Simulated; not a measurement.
# F6MgPd, PBE: a self-consistent calculation at fixed positions

Program: an electronic-structure code (development build), plane waves with its own PAW datasets. The cell matches entry 1537398 of the Crystallography Open Database, at 0.982 times its volume per atom.

## Input

Lengths are in Å, energies in eV and positions fractional. Keys for the starting density, mixing and convergence are left out.

```yaml
crystal:
  lattice:
    - [2.4751, 4.286993, 0.0]
    - [-2.4751, 4.286993, 0.0]
    - [0.0, -2.857995, 4.466442]
  atoms:
    - { symbol: F, position: [0.244, 0.624, 0.775] }
    - { symbol: F, position: [0.907, 0.244, 0.775] }
    - { symbol: F, position: [0.624, 0.907, 0.775] }
    - { symbol: F, position: [0.756, 0.376, 0.225] }
    - { symbol: F, position: [0.093, 0.756, 0.225] }
    - { symbol: F, position: [0.376, 0.093, 0.225] }
    - { symbol: Mg, position: [0.5, 0.5, 0.5] }
    - { symbol: Pd, position: [0.0, 0.0, 0.0] }
kpoints:
  mp_grid: { grid: [5, 5, 4], shift: [0.0, 0.0, 0.5] }
magnetization:
  spin_polarized: false
scf:
  occupations: { method: cold, width: 0.0381 }
  lower_state_search: "off"
hamiltonian:
  pseudopotentials: { kind: paw }
  xc: pbe
basis:
  ecutwfc: 420
```

## Result

- Free energy: -13746.3825 eV per cell, -1718.2978 eV per atom (its zero depends on the PAW datasets)
- Energy extrapolated to zero smearing: -13746.3825 eV per cell
- Valence electrons: 70
- k-points at the start of the run: 50
- Spin: not polarised

Electrons near each atom are the smooth valence density's integral over a sphere (radii in Å: F 0.96, Mg 1.40, Pd 1.40). The spheres may overlap, only waves up to 11 Å⁻¹ are summed, and the values aren't ionic charges.

| Atom | Electrons |
|---|---|
| F 1 | 6.77 |
| F 2 | 6.77 |
| F 3 | 6.77 |
| F 4 | 6.77 |
| F 5 | 6.77 |
| F 6 | 6.77 |
| Mg 7 | 9.39 |
| Pd 8 | 19.00 |

Long-wave Fourier components of the smooth valence density, as its integral over the cell times exp(-iG·r), in electrons:

| h k l | d, Å | Re | Im |
|---|---|---|---|
| 0 0 1 | 4.466 | 12.0 | 0.00 |
| 1 0 0 | 4.083 | 7.70 | 0.00 |
| 0 1 0 | 4.083 | 7.70 | 0.00 |
| 1 1 -1 | 4.083 | 7.70 | 0.00 |
| 0 1 -1 | 3.611 | 23.5 | 0.00 |
| 1 0 -1 | 3.611 | 23.5 | 0.00 |
| 1 1 0 | 3.611 | 23.5 | 0.00 |
| 1 0 1 | 2.640 | 14.5 | 0.00 |
| 0 1 1 | 2.640 | 14.5 | 0.00 |
| 1 1 -2 | 2.640 | 14.5 | 0.00 |
| 1 -1 0 | 2.475 | 2.04 | 0.00 |
| 1 2 -1 | 2.475 | 2.04 | 0.00 |
| 2 1 -1 | 2.475 | 2.04 | 0.00 |
| 0 1 -2 | 2.272 | 1.80 | 0.00 |

This state isn't known to be the ground state.
